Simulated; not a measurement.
# GdSb, PBE: a self-consistent calculation at fixed positions

Program: an electronic-structure code (development build), plane waves with its own PAW datasets. The cell matches entry 9008639 of the Crystallography Open Database, at 0.991 times its volume per atom.

## Input

Lengths are in Å, energies in eV and positions fractional. Keys for the starting density, mixing and convergence are left out.

```yaml
crystal:
  lattice:
    - [0.0, 3.099228, 3.099228]
    - [3.099228, 0.0, 3.099228]
    - [3.099228, 3.099228, 0.0]
  atoms:
    - { symbol: Gd, position: [0.0, 0.0, 0.0] }
    - { symbol: Sb, position: [0.5, 0.5, 0.5] }
kpoints:
  mp_grid: { grid: [5, 5, 5], shift: [0.0, 0.0, 0.0] }
magnetization:
  spin_polarized: false
scf:
  occupations: { method: fermi_dirac }
  lower_state_search: "off"
hamiltonian:
  pseudopotentials: { kind: paw }
  xc: pbe
basis:
  ecutwfc: 420
```

## Result

- Free energy: -15811.8282 eV per cell, -7905.9141 eV per atom (its zero depends on the PAW datasets)
- Energy extrapolated to zero smearing: -15811.3982 eV per cell
- Valence electrons: 33
- k-points at the start of the run: 10
- Spin: not polarised

Electrons near each atom are the smooth valence density's integral over a sphere (radii in Å: Gd 1.40, Sb 1.40). The spheres may overlap, only waves up to 11 Å⁻¹ are summed, and the values aren't ionic charges.

| Atom | Electrons |
|---|---|
| Gd 1 | 15.84 |
| Sb 2 | 13.29 |

Long-wave Fourier components of the smooth valence density, as its integral over the cell times exp(-iG·r), in electrons:

| h k l | d, Å | Re | Im |
|---|---|---|---|
| 0 0 1 | 3.579 | 1.79 | 0.00 |
| 0 1 0 | 3.579 | 1.79 | 0.00 |
| 1 0 0 | 3.579 | 1.79 | 0.00 |
| 1 1 1 | 3.579 | 1.79 | 0.00 |
| 0 1 1 | 3.099 | 19.9 | 0.00 |
| 1 0 1 | 3.099 | 19.9 | 0.00 |
| 1 1 0 | 3.099 | 19.9 | 0.00 |
| 0 1 -1 | 2.192 | 14.0 | 0.00 |
| 1 0 -1 | 2.192 | 14.0 | 0.00 |
| 1 1 2 | 2.192 | 14.0 | 0.00 |
| 1 2 1 | 2.192 | 14.0 | 0.00 |
| 1 -1 0 | 2.192 | 14.0 | 0.00 |
| 2 1 1 | 2.192 | 14.0 | 0.00 |
| 0 1 2 | 1.869 | 0.63 | 0.00 |

This state isn't known to be the ground state.
